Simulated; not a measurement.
# Au8Al2C6, r2SCAN: a self-consistent calculation at fixed positions

Program: an electronic-structure code (development build), plane waves with its own PAW datasets. The cell is a known structure type with other elements put in, at an estimated volume, with no exact symmetry. It was generated, and needn't be a real material.

## Input

Lengths are in Å, energies in eV and positions fractional. Keys for the starting density, mixing and convergence are left out.

```yaml
crystal:
  lattice:
    - [1.60303142, 2.76710747, -0.02009291]
    - [-1.59258488, 2.76107546, -0.02040975]
    - [0.00245296, -0.18115404, 24.33072848]
  atoms:
    - { symbol: Au, position: [0.280706, 0.327103, 0.048673] }
    - { symbol: Au, position: [0.686578, 0.787489, 0.539565] }
    - { symbol: Au, position: [0.431785, 0.260467, 0.439512] }
    - { symbol: Au, position: [0.597743, 0.751093, 0.949265] }
    - { symbol: Au, position: [0.005871, 0.026348, 0.147432] }
    - { symbol: Au, position: [0.988327, 0.964824, 0.660606] }
    - { symbol: Au, position: [0.030668, 0.972044, 0.341808] }
    - { symbol: Au, position: [0.109835, 0.917692, 0.83357] }
    - { symbol: Al, position: [0.264891, 0.409273, 0.250044] }
    - { symbol: Al, position: [0.604972, 0.663016, 0.754724] }
    - { symbol: C, position: [0.648192, 0.615897, 0.109776] }
    - { symbol: C, position: [0.374533, 0.335464, 0.610084] }
    - { symbol: C, position: [0.662897, 0.702999, 0.388] }
    - { symbol: C, position: [0.394832, 0.348584, 0.892928] }
    - { symbol: C, position: [0.048082, 0.008394, 0.999039] }
    - { symbol: C, position: [0.977713, 0.090223, 0.500468] }
kpoints:
  mp_grid: { grid: [6, 6, 1], shift: [0.5, 0.5, 0.0] }
magnetization:
  spin_polarized: false
scf:
  occupations: { method: fermi_dirac }
  lower_state_search: "off"
hamiltonian:
  pseudopotentials: { kind: paw }
  xc: r2scan
basis:
  ecutwfc: 500
```

## Result

- Free energy: -107869.3802 eV per cell, -6741.8363 eV per atom (its zero depends on the PAW datasets)
- Energy extrapolated to zero smearing: -107869.2620 eV per cell
- Valence electrons: 182
- k-points at the start of the run: 18
- Spin: not polarised

Electrons near each atom are the smooth valence density's integral over a sphere (radii in Å: Au 1.40, Al 1.40, C 1.06). The spheres may overlap, only waves up to 11 Å⁻¹ are summed, and the values aren't ionic charges.

| Atom | Electrons |
|---|---|
| Au 1 | 18.30 |
| Au 2 | 18.34 |
| Au 3 | 18.29 |
| Au 4 | 18.30 |
| Au 5 | 18.36 |
| Au 6 | 18.02 |
| Au 7 | 18.18 |
| Au 8 | 18.06 |
| Al 9 | 1.79 |
| Al 10 | 2.06 |
| C 11 | 3.97 |
| C 12 | 3.56 |
| C 13 | 3.90 |
| C 14 | 3.61 |
| C 15 | 3.96 |
| C 16 | 3.94 |

Long-wave Fourier components of the smooth valence density, as its integral over the cell times exp(-iG·r), in electrons:

| h k l | d, Å | Re | Im |
|---|---|---|---|
| 0 0 1 | 24.329 | 0.72 | -0.77 |
| 0 0 2 | 12.164 | 34.9 | 2.99 |
| 0 0 3 | 8.110 | 1.49 | -10.3 |
| 0 0 4 | 6.082 | -25.7 | -2.08 |
| 0 0 5 | 4.866 | -2.21 | 2.82 |
| 0 0 6 | 4.055 | 33.2 | 4.77 |
| 0 0 7 | 3.475 | -2.11 | 16.0 |
| 0 0 8 | 3.041 | -27.8 | -10.8 |
| 1 0 0 | 2.771 | 14.2 | -7.20 |
| 1 1 0 | 2.764 | 14.8 | 3.94 |
| 0 1 0 | 2.762 | 37.2 | 7.63 |
| 1 0 -1 | 2.756 | 4.00 | -12.2 |
| 1 0 1 | 2.751 | -0.89 | -14.8 |
| 1 1 -1 | 2.751 | -0.10 | -14.1 |

This state isn't known to be the ground state.
